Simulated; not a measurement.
# O8Re2Pb2, a composed functional: a self-consistent calculation at fixed positions

Program: an electronic-structure code (development build), plane waves with its own PAW datasets. The cell is a known structure type with other elements put in, at an estimated volume. It was generated, and needn't be a real material.

## Input

Lengths are in Å, energies in eV and positions fractional. Keys for the starting density, mixing and convergence are left out.

```yaml
crystal:
  lattice:
    - [3.832253, 0.0, 0.0]
    - [1.916127, -7.443895, 0.0]
    - [0.0, 0.0, -5.524274]
  atoms:
    - { symbol: O, position: [0.188, 0.624, 0.515] }
    - { symbol: O, position: [0.812, 0.376, 0.015] }
    - { symbol: O, position: [0.812, 0.376, 0.485] }
    - { symbol: O, position: [0.188, 0.624, 0.985] }
    - { symbol: Re, position: [0.0839, 0.8322, 0.75] }
    - { symbol: Re, position: [0.9161, 0.1678, 0.25] }
    - { symbol: Pb, position: [0.312, 0.376, 0.75] }
    - { symbol: Pb, position: [0.688, 0.624, 0.25] }
    - { symbol: O, position: [0.591, 0.818, 0.75] }
    - { symbol: O, position: [0.409, 0.182, 0.25] }
    - { symbol: O, position: [0.0, 0.0, 0.0] }
    - { symbol: O, position: [0.0, 0.0, 0.5] }
kpoints:
  mp_grid: { grid: [5, 3, 3], shift: [0.0, 0.5, 0.5] }
magnetization:
  spin_polarized: false
scf:
  occupations: { method: fermi_dirac }
  lower_state_search: "off"
hamiltonian:
  pseudopotentials: { kind: paw }
  xc:
    exchange: { pbe: { weight: 1.0, kappa: 1.291, mu: 0.1176 } }
    correlation: lyp
basis:
  ecutwfc: 420
```

## Result

- Free energy: -49317.4116 eV per cell, -4109.7843 eV per atom (its zero depends on the PAW datasets)
- Energy extrapolated to zero smearing: -49317.3441 eV per cell
- Valence electrons: 106
- k-points at the start of the run: 16
- Spin: not polarised

Electrons near each atom are the smooth valence density's integral over a sphere (radii in Å: O 0.95, Re 1.40, Pb 1.40). The spheres may overlap, only waves up to 11 Å⁻¹ are summed, and the values aren't ionic charges.

| Atom | Electrons |
|---|---|
| O 1 | 5.68 |
| O 2 | 5.68 |
| O 3 | 5.68 |
| O 4 | 5.68 |
| Re 5 | 14.57 |
| Re 6 | 14.57 |
| Pb 7 | 12.01 |
| Pb 8 | 12.01 |
| O 9 | 5.75 |
| O 10 | 5.75 |
| O 11 | 5.81 |
| O 12 | 5.81 |

Long-wave Fourier components of the smooth valence density, as its integral over the cell times exp(-iG·r), in electrons:

| h k l | d, Å | Re | Im |
|---|---|---|---|
| 0 1 0 | 7.444 | -4.66 | 0.00 |
| 0 1 1 | 4.436 | -15.6 | 0.00 |
| 0 1 -1 | 4.436 | 15.6 | 0.00 |
| 0 2 0 | 3.722 | -6.20 | 0.00 |
| 1 0 0 | 3.711 | 18.9 | 0.00 |
| 1 1 0 | 3.711 | 18.9 | 0.00 |
| 0 2 1 | 3.087 | -34.6 | 0.00 |
| 0 2 -1 | 3.087 | 34.6 | 0.00 |
| 1 0 1 | 3.081 | 19.1 | 0.00 |
| 1 0 -1 | 3.081 | -19.1 | 0.00 |
| 1 1 1 | 3.081 | -19.1 | 0.00 |
| 1 1 -1 | 3.081 | 19.1 | 0.00 |
| 1 2 0 | 3.033 | 7.33 | 0.00 |
| 1 -1 0 | 3.033 | 7.33 | 0.00 |

This state isn't known to be the ground state.
